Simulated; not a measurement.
# Hf2NbO3, PBE with spin-orbit coupling: a self-consistent calculation at fixed positions

Program: an electronic-structure code (development build), plane waves with its own PAW datasets. The cell is a known structure type with other elements put in, at an estimated volume. It was generated, and needn't be a real material.

## Input

Lengths are in Å, energies in eV and positions fractional. Keys for the starting density, mixing and convergence are left out.

```yaml
crystal:
  lattice:
    - [2.798395, 4.846961, 0.0]
    - [-2.798395, 4.846961, 0.0]
    - [0.0, 0.0, 3.76345]
  atoms:
    - { symbol: Hf, position: [0.3333, 0.3334, 0.5] }
    - { symbol: Hf, position: [0.6666, 0.6667, 0.5] }
    - { symbol: Nb, position: [0.0, 0.0, 0.0], spin: 1, spin_axis: [0.0, 0.0, 1.0] }
    - { symbol: O, position: [0.5, 0.5, 0.0] }
    - { symbol: O, position: [0.5, 0.0, 0.0] }
    - { symbol: O, position: [0.0, 0.5, 0.0] }
kpoints:
  mp_grid: { grid: [4, 4, 5], shift: [0.0, 0.0, 0.5] }
magnetization:
  noncollinear: true
  spin_orbit: true
scf:
  occupations: { method: gaussian, width: 0.0481 }
hamiltonian:
  pseudopotentials: { kind: paw_fr }
  xc: pbe
basis:
  ecutwfc: 420
```

## Result

- Free energy: -37736.1003 eV per cell, -6289.3500 eV per atom (its zero depends on the PAW datasets)
- Energy extrapolated to zero smearing: -37736.0988 eV per cell
- Valence electrons: 83
- k-points at the start of the run: 30
- Spin: spinor wavefunctions
- Total spin moment of the cell: about (0.0, 0.0, 1.3) μB

Electrons near each atom are the smooth valence density's integral over a sphere (radii in Å: Hf 1.40, Nb 1.40, O 0.95). The spheres may overlap, only waves up to 11 Å⁻¹ are summed, and the values aren't ionic charges. The spin moments are the program's own, under a smooth weight round each atom that overlaps its neighbours', so an atom can show some of a neighbour's spin and they needn't add up to the total.

| Atom | Electrons | Spin moment (x, y, z), μB |
|---|---|---|
| Hf 1 | 23.59 | 0.00, 0.00, -0.04 |
| Hf 2 | 23.59 | 0.00, 0.00, -0.04 |
| Nb 3 | 10.74 | 0.00, 0.00, 0.96 |
| O 4 | 5.54 | 0.00, 0.00, -0.01 |
| O 5 | 5.54 | 0.00, 0.00, -0.01 |
| O 6 | 5.54 | 0.00, 0.00, -0.01 |

Long-wave Fourier components of the smooth valence density, as its integral over the cell times exp(-iG·r), in electrons:

| h k l | d, Å | Re | Im |
|---|---|---|---|
| 0 1 0 | 4.847 | -17.2 | 0.01 |
| 1 0 0 | 4.847 | -17.2 | -0.01 |
| 1 1 0 | 4.847 | -17.2 | 0.00 |
| 0 0 1 | 3.763 | -16.2 | 0.00 |
| 0 1 1 | 2.973 | 19.2 | -0.01 |
| 0 1 -1 | 2.973 | 19.2 | -0.01 |
| 1 0 1 | 2.973 | 19.2 | 0.01 |
| 1 0 -1 | 2.973 | 19.2 | 0.01 |
| 1 1 1 | 2.973 | 19.2 | 0.00 |
| 1 1 -1 | 2.973 | 19.2 | 0.00 |
| 1 -1 0 | 2.798 | 34.9 | 0.02 |
| 1 2 0 | 2.798 | 34.9 | -0.01 |
| 2 1 0 | 2.798 | 34.9 | 0.01 |
| 0 2 0 | 2.424 | 1.67 | 0.01 |

This state isn't known to be the ground state.
